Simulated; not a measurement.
# Cl6VH, a composed functional: a self-consistent calculation at fixed positions

Program: an electronic-structure code (development build), plane waves with its own PAW datasets. The cell is a known structure type with other elements put in, then strained and with its atoms displaced. It was generated, and needn't be a real material.

## Input

Lengths are in Å, energies in eV and positions fractional. Keys for the starting density, mixing and convergence are left out.

```yaml
crystal:
  lattice:
    - [0.04181, 4.830572, 4.873725]
    - [4.906881, 0.045266, 4.870269]
    - [4.996066, 4.916301, -0.043919]
  atoms:
    - { symbol: Cl, position: [0.255648, 0.257496, 0.752893] }
    - { symbol: Cl, position: [0.767141, 0.776854, 0.18104] }
    - { symbol: Cl, position: [0.761012, 0.232588, 0.226533] }
    - { symbol: Cl, position: [0.266225, 0.763008, 0.713378] }
    - { symbol: Cl, position: [0.282241, 0.775763, 0.187803] }
    - { symbol: Cl, position: [0.732522, 0.277799, 0.783075] }
    - { symbol: V, position: [0.477332, 0.549319, 0.492379] }
    - { symbol: H, position: [0.961408, 0.969488, 0.999002] }
kpoints:
  mp_grid: { grid: [3, 3, 3], shift: [0.5, 0.0, 0.5] }
magnetization:
  spin_polarized: false
scf:
  occupations: { method: gaussian, width: 0.1223 }
  lower_state_search: "off"
hamiltonian:
  pseudopotentials: { kind: paw }
  xc: { exchange: { slater: 0.47, pbe: 0.53 }, correlation: pbe }
basis:
  ecutwfc: 420
```

## Result

- Free energy: -9218.9916 eV per cell, -1152.3739 eV per atom (its zero depends on the PAW datasets)
- Energy extrapolated to zero smearing: -9218.9783 eV per cell
- Valence electrons: 56
- k-points at the start of the run: 14
- Spin: not polarised

Electrons near each atom are the smooth valence density's integral over a sphere (radii in Å: Cl 1.28, V 1.40, H 0.66). The spheres may overlap, only waves up to 11 Å⁻¹ are summed, and the values aren't ionic charges.

| Atom | Electrons |
|---|---|
| Cl 1 | 6.00 |
| Cl 2 | 6.05 |
| Cl 3 | 5.98 |
| Cl 4 | 6.12 |
| Cl 5 | 6.02 |
| Cl 6 | 6.00 |
| V 7 | 11.80 |
| H 8 | 0.35 |

Long-wave Fourier components of the smooth valence density, as its integral over the cell times exp(-iG·r), in electrons:

| h k l | d, Å | Re | Im |
|---|---|---|---|
| 0 0 1 | 5.732 | -4.82 | 0.13 |
| 1 1 1 | 5.664 | -9.20 | 1.32 |
| 1 0 0 | 5.599 | -11.6 | -1.17 |
| 0 1 0 | 5.595 | -8.01 | 3.23 |
| 0 1 1 | 4.929 | 20.9 | -4.57 |
| 1 1 0 | 4.894 | 21.2 | -2.47 |
| 1 0 1 | 4.849 | 21.1 | 4.18 |
| 1 1 2 | 3.504 | 1.42 | -0.95 |
| 1 0 -1 | 3.489 | 1.08 | 4.57 |
| 0 1 -1 | 3.459 | 1.61 | 0.10 |
| 1 2 1 | 3.457 | 0.01 | -6.14 |
| 2 1 1 | 3.431 | 1.17 | 2.60 |
| 1 -1 0 | 3.412 | 0.49 | 4.14 |
| 0 1 2 | 2.998 | -1.20 | 2.75 |

This state isn't known to be the ground state.
